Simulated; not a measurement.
# Sr2Ni2O4, PBE: a self-consistent calculation at fixed positions

Program: an electronic-structure code (development build), plane waves with its own PAW datasets. The cell is strained, with displaced atoms. It was generated, and needn't be a real material.

## Input

Lengths are in Å, energies in eV and positions fractional. Keys for the starting density, mixing and convergence are left out.

```yaml
crystal:
  lattice:
    - [3.646842, 0.018896, 0.022801]
    - [1.780252, -8.139752, -0.009122]
    - [-0.024927, -0.009821, -3.885732]
  atoms:
    - { symbol: Sr, position: [0.333082, 0.342484, 0.744904] }
    - { symbol: Sr, position: [0.662308, 0.66425, 0.241357] }
    - { symbol: Ni, position: [0.056339, 0.879941, 0.753747] }
    - { symbol: Ni, position: [0.940724, 0.120097, 0.25586] }
    - { symbol: O, position: [0.948064, 0.110209, 0.745865] }
    - { symbol: O, position: [0.051289, 0.886306, 0.244916] }
    - { symbol: O, position: [0.179164, 0.637271, 0.746356] }
    - { symbol: O, position: [0.819627, 0.359213, 0.254131] }
kpoints:
  mp_grid: { grid: [5, 3, 5], shift: [0.0, 0.5, 0.5] }
magnetization:
  spin_polarized: false
scf:
  occupations: { method: fermi_dirac, width: 0.0797 }
  lower_state_search: "off"
hamiltonian:
  pseudopotentials: { kind: paw }
  xc: pbe
basis:
  ecutwfc: 420
```

## Result

- Free energy: -21041.8018 eV per cell, -2630.2252 eV per atom (its zero depends on the PAW datasets)
- Energy extrapolated to zero smearing: -21041.7360 eV per cell
- Valence electrons: 80
- k-points at the start of the run: 38
- Spin: not polarised

Electrons near each atom are the smooth valence density's integral over a sphere (radii in Å: Sr 1.40, Ni 1.38, O 0.95). The spheres may overlap, only waves up to 11 Å⁻¹ are summed, and the values aren't ionic charges.

| Atom | Electrons |
|---|---|
| Sr 1 | 8.13 |
| Sr 2 | 8.13 |
| Ni 3 | 18.13 |
| Ni 4 | 18.10 |
| O 5 | 5.67 |
| O 6 | 5.67 |
| O 7 | 5.63 |
| O 8 | 5.63 |

Long-wave Fourier components of the smooth valence density, as its integral over the cell times exp(-iG·r), in electrons:

| h k l | d, Å | Re | Im |
|---|---|---|---|
| 0 1 0 | 8.149 | 17.1 | 0.21 |
| 0 2 0 | 4.074 | -3.77 | 0.23 |
| 0 0 1 | 3.885 | -0.29 | 0.01 |
| 1 0 0 | 3.566 | 34.8 | 0.19 |
| 1 1 0 | 3.551 | 34.8 | 0.47 |
| 0 1 1 | 3.514 | -11.7 | 1.00 |
| 0 1 -1 | 3.501 | 11.7 | 1.42 |
| 1 -1 0 | 3.042 | 17.1 | 0.46 |
| 1 2 0 | 3.013 | 15.8 | -0.28 |
| 0 2 1 | 2.819 | -17.0 | 1.42 |
| 0 2 -1 | 2.805 | 16.9 | -0.01 |
| 0 3 0 | 2.716 | -5.24 | -0.41 |
| 1 0 -1 | 2.645 | -20.9 | -0.27 |
| 1 1 -1 | 2.636 | 20.9 | 0.20 |

This state isn't known to be the ground state.
